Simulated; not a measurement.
# Pr2Yb2Cu2Te6, a composed functional: a self-consistent calculation at fixed positions

Program: an electronic-structure code (development build), plane waves with its own PAW datasets. The cell is a known structure type with other elements put in, then strained and with its atoms displaced. It was generated, and needn't be a real material.

## Input

Lengths are in Å, energies in eV and positions fractional. Keys for the starting density, mixing and convergence are left out.

```yaml
crystal:
  lattice:
    - [4.258716, 0.058389, -0.024067]
    - [2.032211, -7.023544, 0.107692]
    - [0.062316, 0.18632, -10.866794]
  atoms:
    - { symbol: Pr, position: [0.750709, 0.489508, 0.7414] }
    - { symbol: Pr, position: [0.254516, 0.509554, 0.256392] }
    - { symbol: Yb, position: [0.98607, 0.003825, 0.998432] }
    - { symbol: Yb, position: [0.004045, 0.99596, 0.490842] }
    - { symbol: Cu, position: [0.444389, 0.073104, 0.759698] }
    - { symbol: Cu, position: [0.516088, 0.945047, 0.245442] }
    - { symbol: Te, position: [0.081549, 0.834083, 0.749059] }
    - { symbol: Te, position: [0.921501, 0.168209, 0.267511] }
    - { symbol: Te, position: [0.334718, 0.288572, 0.942947] }
    - { symbol: Te, position: [0.677366, 0.729011, 0.427636] }
    - { symbol: Te, position: [0.64699, 0.704361, 0.06068] }
    - { symbol: Te, position: [0.345505, 0.267143, 0.563233] }
kpoints:
  mp_grid: { grid: [5, 3, 2], shift: [0.5, 0.5, 0.0] }
magnetization:
  spin_polarized: false
scf:
  occupations: { method: fermi_dirac }
  lower_state_search: standard
hamiltonian:
  pseudopotentials: { kind: paw }
  xc: { exchange: r2scan, correlation: pbe }
basis:
  ecutwfc: 500
```

## Result

- Free energy: -96743.2202 eV per cell, -8061.9350 eV per atom (its zero depends on the PAW datasets)
- Energy extrapolated to zero smearing: -96742.7523 eV per cell
- Valence electrons: 208
- k-points at the start of the run: 16
- Spin: not polarised

Electrons near each atom are the smooth valence density's integral over a sphere (radii in Å: Pr 1.40, Yb 1.40, Cu 1.40, Te 1.40). The spheres may overlap, only waves up to 11 Å⁻¹ are summed, and the values aren't ionic charges.

| Atom | Electrons |
|---|---|
| Pr 1 | 10.31 |
| Pr 2 | 10.33 |
| Yb 3 | 22.05 |
| Yb 4 | 22.21 |
| Cu 5 | 18.59 |
| Cu 6 | 18.57 |
| Te 7 | 14.32 |
| Te 8 | 14.38 |
| Te 9 | 14.30 |
| Te 10 | 14.36 |
| Te 11 | 14.26 |
| Te 12 | 14.33 |

Long-wave Fourier components of the smooth valence density, as its integral over the cell times exp(-iG·r), in electrons:

| h k l | d, Å | Re | Im |
|---|---|---|---|
| 0 0 1 | 10.862 | -0.51 | -2.16 |
| 0 1 0 | 7.048 | 58.9 | -2.21 |
| 0 1 -1 | 6.006 | -14.3 | 1.10 |
| 0 1 1 | 5.823 | 10.0 | -1.06 |
| 0 0 2 | 5.431 | -1.05 | 6.99 |
| 0 1 -2 | 4.374 | 5.32 | -5.12 |
| 0 1 2 | 4.233 | 7.36 | 5.16 |
| 1 0 0 | 4.106 | 2.12 | -2.86 |
| 1 1 0 | 4.045 | -6.78 | -1.40 |
| 1 0 1 | 3.867 | 14.3 | 0.32 |
| 1 0 -1 | 3.816 | -22.1 | -0.58 |
| 1 1 1 | 3.791 | -14.6 | -0.98 |
| 1 1 -1 | 3.790 | 14.5 | 0.44 |
| 0 0 3 | 3.620 | 5.17 | -3.79 |

This state isn't known to be the ground state.
